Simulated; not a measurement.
# Rh2Al2O8, a composed functional: a self-consistent calculation at fixed positions

Program: an electronic-structure code (development build), plane waves with its own PAW datasets. The cell is a known structure type with other elements put in, then strained and with its atoms displaced. It was generated, and needn't be a real material.

## Input

Lengths are in Å, energies in eV and positions fractional. Keys for the starting density, mixing and convergence are left out.

```yaml
crystal:
  lattice:
    - [2.766214, 4.082931, -0.04915]
    - [2.788204, -4.097602, -0.027231]
    - [0.085336, 0.016338, -6.139251]
  atoms:
    - { symbol: Rh, position: [0.014423, 0.037564, 0.008938] }
    - { symbol: Rh, position: [0.99071, 0.001317, 0.497667] }
    - { symbol: Al, position: [0.397847, 0.63406, 0.719036] }
    - { symbol: Al, position: [0.644341, 0.350921, 0.263483] }
    - { symbol: O, position: [0.245533, 0.746204, 0.956641] }
    - { symbol: O, position: [0.780877, 0.248211, 0.486426] }
    - { symbol: O, position: [0.718946, 0.22304, 0.038932] }
    - { symbol: O, position: [0.225989, 0.757136, 0.537337] }
    - { symbol: O, position: [0.697822, 0.790175, 0.753066] }
    - { symbol: O, position: [0.263153, 0.219323, 0.247474] }
    - { symbol: O, position: [0.813196, 0.740275, 0.237261] }
    - { symbol: O, position: [0.177772, 0.277963, 0.77348] }
kpoints:
  mp_grid: { grid: [4, 4, 3], shift: [0.5, 0.0, 0.5] }
magnetization:
  spin_polarized: false
scf:
  occupations: { method: cold, width: 0.017 }
  lower_state_search: "off"
hamiltonian:
  pseudopotentials: { kind: paw }
  xc: { exchange: r2scan, correlation: pbe }
basis:
  ecutwfc: 500
```

## Result

- Free energy: -18451.3463 eV per cell, -1537.6122 eV per atom (its zero depends on the PAW datasets)
- Energy extrapolated to zero smearing: -18451.3463 eV per cell
- Valence electrons: 88
- k-points at the start of the run: 24
- Spin: not polarised

Electrons near each atom are the smooth valence density's integral over a sphere (radii in Å: Rh 1.40, Al 1.40, O 0.95). The spheres may overlap, only waves up to 11 Å⁻¹ are summed, and the values aren't ionic charges.

| Atom | Electrons |
|---|---|
| Rh 1 | 16.66 |
| Rh 2 | 16.53 |
| Al 3 | 6.41 |
| Al 4 | 5.04 |
| O 5 | 5.52 |
| O 6 | 5.76 |
| O 7 | 5.73 |
| O 8 | 5.71 |
| O 9 | 5.92 |
| O 10 | 5.80 |
| O 11 | 5.75 |
| O 12 | 5.82 |

Long-wave Fourier components of the smooth valence density, as its integral over the cell times exp(-iG·r), in electrons:

| h k l | d, Å | Re | Im |
|---|---|---|---|
| 0 0 1 | 6.137 | 0.81 | -0.06 |
| 0 1 0 | 4.606 | 27.0 | -3.14 |
| 1 0 0 | 4.583 | 28.1 | -0.36 |
| 1 -1 0 | 4.090 | 22.3 | 4.86 |
| 0 1 1 | 3.720 | -5.57 | -4.35 |
| 1 0 1 | 3.719 | 2.41 | -3.80 |
| 0 1 -1 | 3.649 | 5.52 | -1.65 |
| 1 0 -1 | 3.627 | -6.36 | -0.45 |
| 1 -1 1 | 3.412 | -8.74 | -1.54 |
| 1 -1 -1 | 3.395 | 10.7 | 3.25 |
| 0 0 2 | 3.069 | 18.4 | -1.47 |
| 1 1 0 | 2.776 | 19.4 | -1.92 |
| 1 0 2 | 2.581 | 20.4 | -0.15 |
| 0 1 2 | 2.578 | 18.1 | -4.19 |

This state isn't known to be the ground state.
